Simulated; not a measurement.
# C4Zr3, a composed functional: a self-consistent calculation at fixed positions

Program: an electronic-structure code (development build), plane waves with its own PAW datasets. The cell is a crystal's, with a point defect. It was generated, and needn't be a real material.

## Input

Lengths are in Å, energies in eV and positions fractional. Keys for the starting density, mixing and convergence are left out.

```yaml
crystal:
  lattice:
    - [-2.410107, 2.377943, 4.817408]
    - [2.360721, -2.36738, 4.787434]
    - [2.393321, 2.380568, -0.009706]
  atoms:
    - { symbol: C, position: [0.985609, 0.01858, 0.013236] }
    - { symbol: C, position: [0.958064, 0.527505, 0.481438] }
    - { symbol: C, position: [0.514064, 0.998922, 0.456543] }
    - { symbol: C, position: [0.51302, 0.480756, 0.980386] }
    - { symbol: Zr, position: [0.248652, 0.265988, 0.007483] }
    - { symbol: Zr, position: [0.752375, 0.240517, 0.532016] }
    - { symbol: Zr, position: [0.739295, 0.75001, 0.0059] }
kpoints:
  mp_grid: { grid: [2, 2, 4], shift: [0, 0, 0] }
magnetization:
  spin_polarized: false
scf:
  occupations: { method: fermi_dirac }
hamiltonian:
  pseudopotentials: { kind: paw }
  xc: { exchange: pbesol, correlation: pbesol, exx: { coeff: 0.373 } }
basis:
  ecutwfc: 420
```

## Result

The hybrid ran on the mesh above. Its free energy and density were then corrected to a 3×4×5 mesh, by adding the change that a PBEsol run showed between the two meshes.

- Free energy: -13455.1586 eV per cell, -1922.1655 eV per atom (its zero depends on the PAW datasets)
- Valence electrons: 52
- k-points at the start of the run: 12
- Spin: not polarised

Electrons near each atom are the smooth valence density's integral over a sphere (radii in Å: C 1.06, Zr 1.40). The spheres may overlap, only waves up to 11 Å⁻¹ are summed, and the values aren't ionic charges.

| Atom | Electrons |
|---|---|
| C 1 | 3.47 |
| C 2 | 3.67 |
| C 3 | 3.67 |
| C 4 | 3.53 |
| Zr 5 | 9.90 |
| Zr 6 | 10.29 |
| Zr 7 | 10.17 |

Long-wave Fourier components of the smooth valence density, as its integral over the cell times exp(-iG·r), in electrons:

| h k l | d, Å | Re | Im |
|---|---|---|---|
| 1 0 0 | 5.534 | -0.54 | 11.2 |
| 0 1 0 | 5.488 | -0.33 | -9.39 |
| 1 1 0 | 4.802 | -8.62 | 0.62 |
| 0 0 1 | 3.376 | 6.59 | -0.18 |
| 1 -1 0 | 3.364 | 6.49 | 0.77 |
| 2 1 0 | 2.901 | 1.13 | 4.53 |
| 1 0 -1 | 2.892 | 0.64 | -5.71 |
| 1 2 0 | 2.881 | 2.03 | -6.31 |
| 0 1 1 | 2.877 | 0.27 | 3.71 |
| 0 1 -1 | 2.874 | -2.04 | 5.20 |
| 1 0 1 | 2.872 | -1.52 | -5.79 |
| 1 1 -1 | 2.769 | -7.46 | -2.54 |
| 2 0 0 | 2.767 | -7.73 | 0.14 |
| 1 1 1 | 2.754 | -7.47 | 2.41 |

This state isn't known to be the ground state.
